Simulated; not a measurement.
# Ca3Li3Pb3, PBE: a self-consistent calculation at fixed positions

Program: an electronic-structure code (development build), plane waves with its own PAW datasets. The cell is disordered. It was generated, and needn't be a real material.

## Input

Lengths are in Å, energies in eV and positions fractional. Keys for the starting density, mixing and convergence are left out.

```yaml
crystal:
  lattice:
    - [6.26059, -0.982122, 0.506952]
    - [-0.807438, 6.625347, 0.75111]
    - [0.023461, -0.56721, 6.313482]
  atoms:
    - { symbol: Ca, position: [0.929399, 0.855351, 0.051218] }
    - { symbol: Ca, position: [0.782546, 0.916108, 0.560666] }
    - { symbol: Ca, position: [0.592479, 0.338922, 0.421288] }
    - { symbol: Li, position: [0.911442, 0.330238, 0.788352] }
    - { symbol: Li, position: [0.318641, 0.610037, 0.666241] }
    - { symbol: Li, position: [0.56147, 0.479922, 0.957832] }
    - { symbol: Pb, position: [0.101542, 0.340083, 0.328207] }
    - { symbol: Pb, position: [0.411425, 0.770887, 0.228704] }
    - { symbol: Pb, position: [0.416638, 0.05582, 0.851165] }
kpoints:
  mp_grid: { grid: [3, 3, 3], shift: [0.0, 0.0, 0.5] }
magnetization:
  spin_polarized: false
scf:
  occupations: { method: gaussian, width: 0.2378 }
  lower_state_search: "off"
hamiltonian:
  pseudopotentials: { kind: paw }
  xc: pbe
basis:
  ecutwfc: 420
```

## Result

- Free energy: -41784.7167 eV per cell, -4642.7463 eV per atom (its zero depends on the PAW datasets)
- Energy extrapolated to zero smearing: -41784.6510 eV per cell
- Valence electrons: 81
- k-points at the start of the run: 14
- Spin: not polarised

Electrons near each atom are the smooth valence density's integral over a sphere (radii in Å: Ca 1.40, Li 1.40, Pb 1.40). The spheres may overlap, only waves up to 11 Å⁻¹ are summed, and the values aren't ionic charges.

| Atom | Electrons |
|---|---|
| Ca 1 | 8.40 |
| Ca 2 | 8.45 |
| Ca 3 | 8.42 |
| Li 4 | 2.51 |
| Li 5 | 2.54 |
| Li 6 | 2.63 |
| Pb 7 | 12.08 |
| Pb 8 | 12.10 |
| Pb 9 | 12.10 |

Long-wave Fourier components of the smooth valence density, as its integral over the cell times exp(-iG·r), in electrons:

| h k l | d, Å | Re | Im |
|---|---|---|---|
| 0 1 0 | 6.474 | 8.63 | 0.41 |
| 0 0 1 | 6.301 | -2.39 | -10.9 |
| 1 0 0 | 6.101 | -9.85 | -2.96 |
| 1 -1 0 | 5.178 | -2.03 | 7.92 |
| 1 0 1 | 4.637 | -7.55 | -10.1 |
| 0 1 1 | 4.633 | 12.6 | 20.8 |
| 0 1 -1 | 4.407 | 5.19 | -1.58 |
| 1 0 -1 | 4.167 | 4.65 | -1.80 |
| 1 -1 1 | 4.104 | 12.1 | -13.1 |
| 1 1 0 | 3.948 | -4.93 | 0.12 |
| 1 -1 -1 | 3.905 | -14.3 | -9.69 |
| 1 1 1 | 3.506 | -8.78 | -8.85 |
| 1 -2 0 | 3.237 | 7.41 | -8.30 |
| 0 2 0 | 3.237 | -5.09 | 20.5 |

This state isn't known to be the ground state.
